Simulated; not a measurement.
# YSi2Ni2, PBE: a self-consistent calculation at fixed positions

Program: an electronic-structure code (development build), plane waves with its own PAW datasets. The cell is a known structure type with other elements put in, then strained and with its atoms displaced. It was generated, and needn't be a real material.

## Input

Lengths are in Å, energies in eV and positions fractional. Keys for the starting density, mixing and convergence are left out.

```yaml
crystal:
  lattice:
    - [-0.036298, 4.048461, -0.037291]
    - [4.104363, -0.036298, 0.028679]
    - [2.000211, 2.05006, -4.721702]
  atoms:
    - { symbol: "Y", position: [0.014172, 0.000307, 0.99335] }
    - { symbol: Si, position: [0.38076, 0.373517, 0.255075] }
    - { symbol: Si, position: [0.624126, 0.626503, 0.75477] }
    - { symbol: Ni, position: [0.747551, 0.254717, 0.500754] }
    - { symbol: Ni, position: [0.255928, 0.744122, 0.500147] }
kpoints:
  mp_grid: { grid: [5, 5, 4], shift: [0.0, 0.5, 0.0] }
magnetization:
  spin_polarized: false
scf:
  occupations: { method: fermi_dirac, width: 0.0665 }
  lower_state_search: "off"
hamiltonian:
  pseudopotentials: { kind: paw }
  xc: pbe
basis:
  ecutwfc: 420
```

## Result

- Free energy: -16803.9226 eV per cell, -3360.7845 eV per atom (its zero depends on the PAW datasets)
- Energy extrapolated to zero smearing: -16803.8986 eV per cell
- Valence electrons: 55
- k-points at the start of the run: 51
- Spin: not polarised

Electrons near each atom are the smooth valence density's integral over a sphere (radii in Å: Y 1.40, Si 1.40, Ni 1.38). The spheres may overlap, only waves up to 11 Å⁻¹ are summed, and the values aren't ionic charges.

| Atom | Electrons |
|---|---|
| Y 1 | 8.88 |
| Si 2 | 3.65 |
| Si 3 | 3.62 |
| Ni 4 | 17.85 |
| Ni 5 | 17.85 |

Long-wave Fourier components of the smooth valence density, as its integral over the cell times exp(-iG·r), in electrons:

| h k l | d, Å | Re | Im |
|---|---|---|---|
| 0 0 1 | 4.716 | -24.1 | 0.42 |
| 0 1 0 | 3.782 | 3.06 | -0.01 |
| 1 0 1 | 3.744 | 4.81 | -0.21 |
| 0 1 1 | 3.744 | 5.05 | 0.35 |
| 1 0 0 | 3.695 | 3.13 | -0.53 |
| 1 -1 0 | 2.907 | -19.8 | -0.08 |
| 1 1 1 | 2.857 | -19.9 | -0.07 |
| 0 1 -1 | 2.513 | 5.70 | -0.15 |
| 1 0 2 | 2.505 | 4.34 | -0.07 |
| 1 -1 1 | 2.501 | 28.7 | -0.61 |
| 0 1 2 | 2.479 | 3.84 | 0.29 |
| 1 0 -1 | 2.461 | 5.33 | -0.52 |
| 1 -1 -1 | 2.450 | 28.2 | -0.79 |
| 1 1 2 | 2.447 | 28.2 | -0.34 |

This state isn't known to be the ground state.
